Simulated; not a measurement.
# Ho4Cl4O8H8, r2SCAN: a self-consistent calculation at fixed positions

Program: an electronic-structure code (development build), plane waves with its own PAW datasets. The cell is a slab in vacuum. It was generated, and needn't be a real material.

## Input

Lengths are in Å, energies in eV and positions fractional. Keys for the starting density, mixing and convergence are left out.

```yaml
crystal:
  lattice:
    - [3.567707, 0.0, 0.0]
    - [-0.081893, -10.183793, 0.0]
    - [0.0, 0.0, 23.77479568]
  atoms:
    - { symbol: Ho, position: [0.25317, 0.169114, 0.43542422], spin: 4.0 }
    - { symbol: Ho, position: [0.265922, 0.646996, 0.59290436], spin: 4.0 }
    - { symbol: Ho, position: [0.765132, 0.493297, 0.4682862], spin: 4.0 }
    - { symbol: Ho, position: [0.775059, 0.968874, 0.62501007], spin: 4.0 }
    - { symbol: Cl, position: [0.755619, 0.978775, 0.47746082] }
    - { symbol: Cl, position: [0.767779, 0.45613, 0.63419472] }
    - { symbol: Cl, position: [0.257221, 0.683959, 0.42752815] }
    - { symbol: Cl, position: [0.27272, 0.16097, 0.58435815] }
    - { symbol: O, position: [0.752531, 0.191279, 0.37735649] }
    - { symbol: O, position: [0.764008, 0.666262, 0.53371769] }
    - { symbol: O, position: [0.252295, 0.996154, 0.37127546] }
    - { symbol: O, position: [0.262562, 0.47554, 0.52843554] }
    - { symbol: H, position: [0.749002, 0.274519, 0.35752148] }
    - { symbol: H, position: [0.767755, 0.750457, 0.51485621] }
    - { symbol: H, position: [0.255094, 0.909686, 0.39054975] }
    - { symbol: H, position: [0.267407, 0.388925, 0.54710064] }
    - { symbol: O, position: [0.759533, 0.269365, 0.48620591] }
    - { symbol: O, position: [0.770137, 0.747854, 0.64247853] }
    - { symbol: O, position: [0.257097, 0.395666, 0.41965632] }
    - { symbol: O, position: [0.261461, 0.868099, 0.57656821] }
    - { symbol: H, position: [0.749928, 0.77376, 0.36873424] }
    - { symbol: H, position: [0.764829, 0.251798, 0.52461327] }
    - { symbol: H, position: [0.255267, 0.414029, 0.37897431] }
    - { symbol: H, position: [0.264086, 0.890344, 0.53652297] }
kpoints:
  mp_grid: { grid: [5, 2, 1], shift: [0.0, 0.0, 0.0] }
magnetization:
  spin_polarized: true
scf:
  occupations: { method: fermi_dirac }
hamiltonian:
  pseudopotentials: { kind: paw }
  xc: r2scan
efield:
  axis: 3
  dipole_correction: true
  amplitude: -0.004
basis:
  ecutwfc: 500
```

## Result

- Free energy: -54361.1768 eV per cell, -2265.0490 eV per atom (its zero depends on the PAW datasets)
- Energy extrapolated to zero smearing: -54361.1362 eV per cell
- Valence electrons: 168
- k-points at the start of the run: 6
- Spin: collinear
- Total spin moment of the cell: about 16.0 μB

Electrons near each atom are the smooth valence density's integral over a sphere (radii in Å: Ho 1.40, Cl 1.28, O 0.95, H 0.66). The spheres may overlap, only waves up to 11 Å⁻¹ are summed, and the values aren't ionic charges. The spin moments are the program's own, from other spheres that don't overlap.

| Atom | Electrons | Spin moment, μB |
|---|---|---|
| Ho 1 | 18.82 | 3.95 |
| Ho 2 | 18.82 | 3.98 |
| Ho 3 | 18.83 | 3.94 |
| Ho 4 | 18.74 | 3.76 |
| Cl 5 | 6.28 | 0.02 |
| Cl 6 | 6.24 | 0.03 |
| Cl 7 | 6.25 | -0.07 |
| Cl 8 | 6.25 | 0.00 |
| O 9 | 5.88 | 0.02 |
| O 10 | 5.95 | 0.00 |
| O 11 | 5.60 | 0.27 |
| O 12 | 5.93 | 0.00 |
| H 13 | 1.05 | 0.00 |
| H 14 | 1.05 | 0.00 |
| H 15 | 0.99 | -0.01 |
| H 16 | 1.00 | 0.00 |
| O 17 | 5.96 | 0.00 |
| O 18 | 5.61 | 0.16 |
| O 19 | 5.91 | 0.00 |
| O 20 | 5.91 | 0.00 |
| H 21 | 0.44 | -0.63 |
| H 22 | 1.16 | 0.00 |
| H 23 | 1.01 | 0.00 |
| H 24 | 1.02 | 0.00 |

Long-wave Fourier components of the smooth valence density, as its integral over the cell times exp(-iG·r), in electrons:

| h k l | d, Å | Re | Im |
|---|---|---|---|
| 0 0 1 | 23.775 | -142 | 14.3 |
| 0 0 2 | 11.887 | 78.8 | -16.6 |
| 0 1 0 | 10.184 | -4.16 | 0.86 |
| 0 1 1 | 9.361 | -16.6 | 2.25 |
| 0 1 -1 | 9.361 | 33.1 | 0.85 |
| 0 0 3 | 7.925 | -10.5 | 3.78 |
| 0 1 2 | 7.734 | 21.2 | -8.55 |
| 0 1 -2 | 7.734 | -56.8 | -5.39 |
| 0 1 3 | 6.254 | -12.1 | 13.7 |
| 0 1 -3 | 6.254 | 64.0 | 9.21 |
| 0 0 4 | 5.944 | -32.7 | 16.9 |
| 0 1 4 | 5.133 | -0.84 | -13.9 |
| 0 1 -4 | 5.133 | -52.5 | -9.81 |
| 0 2 0 | 5.092 | 14.9 | -19.4 |

This state isn't known to be the ground state. An open f shell has many self-consistent states, and a run often ends in a higher one.
